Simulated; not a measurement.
# Ni5Ce, PBE: a self-consistent calculation at fixed positions

Program: an electronic-structure code (development build), plane waves with its own PAW datasets. The cell is a known structure type with other elements put in, then strained and with its atoms displaced. It was generated, and needn't be a real material.

## Input

Lengths are in Å, energies in eV and positions fractional. Keys for the starting density, mixing and convergence are left out.

```yaml
crystal:
  lattice:
    - [5.010489, 0.125402, 0.022705]
    - [-2.396643, 4.31376, -0.134165]
    - [0.018533, -0.115749, 4.186403]
  atoms:
    - { symbol: Ni, position: [0.53093, 0.010937, 0.543738] }
    - { symbol: Ni, position: [0.547661, 0.572373, 0.448392] }
    - { symbol: Ni, position: [0.035632, 0.524631, 0.483034] }
    - { symbol: Ce, position: [0.995445, 0.972871, 0.992379] }
    - { symbol: Ni, position: [0.342649, 0.680053, 0.954513] }
    - { symbol: Ni, position: [0.648212, 0.303047, 0.051373] }
kpoints:
  mp_grid: { grid: [4, 4, 4], shift: [0.5, 0.5, 0.5] }
magnetization:
  spin_polarized: false
scf:
  occupations: { method: gaussian, width: 0.0594 }
  lower_state_search: "off"
hamiltonian:
  pseudopotentials: { kind: paw }
  xc: pbe
basis:
  ecutwfc: 420
```

## Result

- Free energy: -35775.0259 eV per cell, -5962.5043 eV per atom (its zero depends on the PAW datasets)
- Energy extrapolated to zero smearing: -35775.0185 eV per cell
- Valence electrons: 102
- k-points at the start of the run: 32
- Spin: not polarised

Electrons near each atom are the smooth valence density's integral over a sphere (radii in Å: Ni 1.38, Ce 1.40). The spheres may overlap, only waves up to 11 Å⁻¹ are summed, and the values aren't ionic charges.

| Atom | Electrons |
|---|---|
| Ni 1 | 17.79 |
| Ni 2 | 17.84 |
| Ni 3 | 17.66 |
| Ce 4 | 9.34 |
| Ni 5 | 17.79 |
| Ni 6 | 17.72 |

Long-wave Fourier components of the smooth valence density, as its integral over the cell times exp(-iG·r), in electrons:

| h k l | d, Å | Re | Im |
|---|---|---|---|
| 1 0 0 | 4.440 | -25.7 | 3.90 |
| 0 1 0 | 4.367 | -18.4 | 8.87 |
| 1 -1 0 | 4.252 | -25.3 | 4.80 |
| 0 0 1 | 4.181 | -8.29 | -2.58 |
| 0 1 -1 | 3.108 | 12.2 | -15.7 |
| 1 0 -1 | 3.073 | -5.23 | -3.58 |
| 1 -1 1 | 3.038 | -2.32 | -10.7 |
| 1 0 1 | 3.016 | 8.62 | -3.97 |
| 0 1 1 | 2.939 | 1.25 | 2.50 |
| 1 -1 -1 | 2.928 | 10.4 | 1.13 |
| 1 1 0 | 2.574 | 12.9 | 1.97 |
| 2 -1 0 | 2.503 | 15.3 | 1.22 |
| 1 -2 0 | 2.464 | 16.6 | -7.98 |
| 1 1 -1 | 2.236 | 37.9 | 7.15 |

This state isn't known to be the ground state.
